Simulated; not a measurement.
# K2Sb2Br2, r2SCAN: a self-consistent calculation at fixed positions

Program: an electronic-structure code (development build), plane waves with its own PAW datasets. The cell is a known structure type with other elements put in, at an estimated volume. It was generated, and needn't be a real material.

## Input

Lengths are in Å, energies in eV and positions fractional. Keys for the starting density, mixing and convergence are left out.

```yaml
crystal:
  lattice:
    - [5.034486, 0.0, 0.0]
    - [0.0, 5.034486, 0.0]
    - [0.0, 0.0, 8.832374]
  atoms:
    - { symbol: K, position: [0.0, 0.5, 0.656] }
    - { symbol: K, position: [0.5, 0.0, 0.344] }
    - { symbol: Sb, position: [0.0, 0.5, 0.196] }
    - { symbol: Sb, position: [0.5, 0.0, 0.804] }
    - { symbol: Br, position: [0.0, 0.0, 0.0] }
    - { symbol: Br, position: [0.5, 0.5, 0.0] }
kpoints:
  mp_grid: { grid: [4, 4, 2], shift: [0.0, 0.0, 0.0] }
magnetization:
  spin_polarized: false
scf:
  occupations: { method: fermi_dirac, width: 0.0101 }
  lower_state_search: "off"
hamiltonian:
  pseudopotentials: { kind: paw }
  xc: r2scan
basis:
  ecutwfc: 500
```

## Result

- Free energy: -21668.7440 eV per cell, -3611.4573 eV per atom (its zero depends on the PAW datasets)
- Energy extrapolated to zero smearing: -21668.7436 eV per cell
- Valence electrons: 62
- k-points at the start of the run: 12
- Spin: not polarised

Electrons near each atom are the smooth valence density's integral over a sphere (radii in Å: K 1.40, Sb 1.40, Br 1.40). The spheres may overlap, only waves up to 11 Å⁻¹ are summed, and the values aren't ionic charges.

| Atom | Electrons |
|---|---|
| K 1 | 7.80 |
| K 2 | 7.80 |
| Sb 3 | 12.90 |
| Sb 4 | 12.90 |
| Br 5 | 6.02 |
| Br 6 | 6.02 |

Long-wave Fourier components of the smooth valence density, as its integral over the cell times exp(-iG·r), in electrons:

| h k l | d, Å | Re | Im |
|---|---|---|---|
| 0 0 1 | 8.832 | 12.9 | 0.00 |
| 0 0 2 | 4.416 | -13.6 | 0.00 |
| 0 1 1 | 4.374 | 0.00 | 10.6 |
| 0 1 -1 | 4.374 | 0.00 | -10.6 |
| 1 0 1 | 4.374 | 0.00 | -10.6 |
| 1 0 -1 | 4.374 | 0.00 | 10.6 |
| 1 1 0 | 3.560 | -24.1 | 0.00 |
| 1 -1 0 | 3.560 | -24.1 | 0.00 |
| 0 1 2 | 3.320 | 0.00 | 22.0 |
| 0 1 -2 | 3.320 | 0.00 | -22.0 |
| 1 0 2 | 3.320 | 0.00 | -22.0 |
| 1 0 -2 | 3.320 | 0.00 | 22.0 |
| 1 1 1 | 3.302 | 6.47 | 0.00 |
| 1 1 -1 | 3.302 | 6.47 | 0.00 |

This state isn't known to be the ground state.
